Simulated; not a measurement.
# KSF6, PBE: a self-consistent calculation at fixed positions

Program: an electronic-structure code (development build), plane waves with its own PAW datasets. The cell is a known structure type with other elements put in, then strained and with its atoms displaced. It was generated, and needn't be a real material.

## Input

Lengths are in Å, energies in eV and positions fractional. Keys for the starting density, mixing and convergence are left out.

```yaml
crystal:
  lattice:
    - [3.61595, 2.236918, 2.482442]
    - [-3.557026, 2.203272, 2.422593]
    - [0.000323, -4.396033, 2.413878]
  atoms:
    - { symbol: K, position: [0.495132, 0.496124, 0.497949] }
    - { symbol: S, position: [0.000884, 0.003264, 0.002491] }
    - { symbol: F, position: [0.270474, 0.227676, 0.922142] }
    - { symbol: F, position: [0.921018, 0.272359, 0.233385] }
    - { symbol: F, position: [0.234727, 0.922838, 0.268756] }
    - { symbol: F, position: [0.724322, 0.769102, 0.085834] }
    - { symbol: F, position: [0.075743, 0.735405, 0.777621] }
    - { symbol: F, position: [0.772138, 0.064932, 0.722388] }
kpoints:
  mp_grid: { grid: [4, 4, 4], shift: [0.5, 0.0, 0.0] }
magnetization:
  spin_polarized: false
scf:
  occupations: { method: fermi_dirac }
  lower_state_search: "off"
hamiltonian:
  pseudopotentials: { kind: paw }
  xc: pbe
basis:
  ecutwfc: 420
```

## Result

- Free energy: -7288.0822 eV per cell, -911.0103 eV per atom (its zero depends on the PAW datasets)
- Energy extrapolated to zero smearing: -7288.0221 eV per cell
- Valence electrons: 57
- k-points at the start of the run: 32
- Spin: not polarised

Electrons near each atom are the smooth valence density's integral over a sphere (radii in Å: K 1.40, S 1.32, F 0.96). The spheres may overlap, only waves up to 11 Å⁻¹ are summed, and the values aren't ionic charges.

| Atom | Electrons |
|---|---|
| K 1 | 7.79 |
| S 2 | 7.11 |
| F 3 | 6.68 |
| F 4 | 6.72 |
| F 5 | 6.71 |
| F 6 | 6.66 |
| F 7 | 6.74 |
| F 8 | 6.71 |

Long-wave Fourier components of the smooth valence density, as its integral over the cell times exp(-iG·r), in electrons:

| h k l | d, Å | Re | Im |
|---|---|---|---|
| 0 0 1 | 4.879 | 8.09 | -0.56 |
| 1 0 0 | 4.835 | 7.92 | -0.14 |
| 0 1 0 | 4.746 | 8.66 | 0.27 |
| 1 0 -1 | 3.772 | 9.10 | -0.89 |
| 0 1 -1 | 3.742 | 9.30 | -0.04 |
| 1 -1 0 | 3.586 | 9.51 | 0.16 |
| 1 1 0 | 3.218 | 6.54 | -0.02 |
| 1 0 1 | 3.174 | 7.03 | -0.07 |
| 0 1 1 | 3.140 | 6.44 | 0.90 |
| 1 1 -1 | 3.028 | 6.46 | -0.60 |
| 1 -1 1 | 2.896 | 5.77 | 0.02 |
| 1 -1 -1 | 2.884 | 5.47 | -1.22 |
| 0 0 2 | 2.439 | -7.88 | -0.07 |
| 1 1 1 | 2.439 | -27.9 | -0.32 |

This state isn't known to be the ground state.
